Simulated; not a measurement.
# ZnZr, a composed functional: a self-consistent calculation at fixed positions

Program: an electronic-structure code (development build), plane waves with its own PAW datasets. The cell matches entry 1540230 of the Crystallography Open Database, at 1.047 times its volume per atom.

## Input

Lengths are in Å, energies in eV and positions fractional. Keys for the starting density, mixing and convergence are left out.

```yaml
crystal:
  lattice:
    - [3.387237, 0.0, 0.0]
    - [0.0, 3.387237, 0.0]
    - [0.0, 0.0, 3.387237]
  atoms:
    - { symbol: Zn, position: [0.0, 0.0, 0.0] }
    - { symbol: Zr, position: [0.5, 0.5, 0.5] }
kpoints:
  mp_grid: { grid: [3, 3, 3], shift: [0, 0, 0] }
magnetization:
  spin_polarized: false
scf:
  occupations: { method: fermi_dirac, width: 0.0944 }
hamiltonian:
  pseudopotentials: { kind: paw }
  xc:
    exchange: pbe
    correlation: pbe
    exx: { coeff: 0.391, omega: 0.118 }
basis:
  ecutwfc: 420
```

## Result

The hybrid ran on the mesh above. Its free energy and density were then corrected to a 5×5×5 mesh, by adding the change that a PBE run showed between the two meshes.

- Free energy: -7506.9898 eV per cell, -3753.4949 eV per atom (its zero depends on the PAW datasets)
- Valence electrons: 24
- k-points at the start of the run: 4
- Spin: not polarised

Electrons near each atom are the smooth valence density's integral over a sphere (radii in Å: Zn 1.40, Zr 1.40). The spheres may overlap, only waves up to 11 Å⁻¹ are summed, and the values aren't ionic charges.

| Atom | Electrons |
|---|---|
| Zn 1 | 11.43 |
| Zr 2 | 9.77 |

Long-wave Fourier components of the smooth valence density, as its integral over the cell times exp(-iG·r), in electrons:

| h k l | d, Å | Re | Im |
|---|---|---|---|
| 0 0 1 | 3.387 | 2.40 | 0.00 |
| 0 1 0 | 3.387 | 2.40 | 0.00 |
| 1 0 0 | 3.387 | 2.40 | 0.00 |
| 0 1 1 | 2.395 | 11.6 | 0.00 |
| 0 1 -1 | 2.395 | 11.6 | 0.00 |
| 1 0 1 | 2.395 | 11.6 | 0.00 |
| 1 0 -1 | 2.395 | 11.6 | 0.00 |
| 1 1 0 | 2.395 | 11.6 | 0.00 |
| 1 -1 0 | 2.395 | 11.6 | 0.00 |
| 1 1 1 | 1.956 | 3.22 | 0.00 |
| 1 1 -1 | 1.956 | 3.22 | 0.00 |
| 1 -1 1 | 1.956 | 3.22 | 0.00 |
| 1 -1 -1 | 1.956 | 3.22 | 0.00 |
| 0 0 2 | 1.694 | 7.81 | 0.00 |

This state isn't known to be the ground state.
